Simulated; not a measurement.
# HoZn, PBE: a self-consistent calculation at fixed positions

Program: an electronic-structure code (development build), plane waves with its own PAW datasets. The cell is a known structure type with other elements put in, then strained and with its atoms displaced. It was generated, and needn't be a real material.

## Input

Lengths are in Å, energies in eV and positions fractional. Keys for the starting density, mixing and convergence are left out.

```yaml
crystal:
  lattice:
    - [3.6036, -0.004882, 0.001296]
    - [-0.004882, 3.595308, 0.004107]
    - [0.001296, 0.004107, 3.594866]
  atoms:
    - { symbol: Ho, position: [0.008166, 0.972466, 0.959962] }
    - { symbol: Zn, position: [0.552727, 0.510698, 0.453137] }
kpoints:
  mp_grid: { grid: [5, 5, 5], shift: [0.0, 0.5, 0.0] }
magnetization:
  spin_polarized: false
scf:
  occupations: { method: cold, width: 0.1397 }
  lower_state_search: "off"
hamiltonian:
  pseudopotentials: { kind: paw }
  xc: pbe
basis:
  ecutwfc: 420
```

## Result

- Free energy: -14636.2845 eV per cell, -7318.1423 eV per atom (its zero depends on the PAW datasets)
- Energy extrapolated to zero smearing: -14636.2881 eV per cell
- Valence electrons: 33
- k-points at the start of the run: 63
- Spin: not polarised

Electrons near each atom are the smooth valence density's integral over a sphere (radii in Å: Ho 1.40, Zn 1.40). The spheres may overlap, only waves up to 11 Å⁻¹ are summed, and the values aren't ionic charges.

| Atom | Electrons |
|---|---|
| Ho 1 | 18.97 |
| Zn 2 | 11.18 |

Long-wave Fourier components of the smooth valence density, as its integral over the cell times exp(-iG·r), in electrons:

| h k l | d, Å | Re | Im |
|---|---|---|---|
| 1 0 0 | 3.604 | 6.36 | 2.26 |
| 0 1 0 | 3.595 | 5.66 | 3.25 |
| 0 0 1 | 3.595 | 5.79 | 1.07 |
| 1 -1 0 | 2.549 | 19.1 | -4.66 |
| 1 0 1 | 2.546 | 19.4 | 2.11 |
| 0 1 1 | 2.545 | 18.3 | 6.66 |
| 1 0 -1 | 2.544 | 17.6 | -8.03 |
| 1 1 0 | 2.542 | 18.9 | -1.50 |
| 0 1 -1 | 2.539 | 19.0 | -3.63 |
| 1 -1 -1 | 2.080 | 3.33 | -1.11 |
| 1 -1 1 | 2.078 | 3.44 | 0.07 |
| 1 1 1 | 2.078 | 2.79 | 4.31 |
| 1 1 -1 | 2.073 | 4.85 | 2.87 |
| 2 0 0 | 1.802 | 12.7 | -4.42 |

This state isn't known to be the ground state.
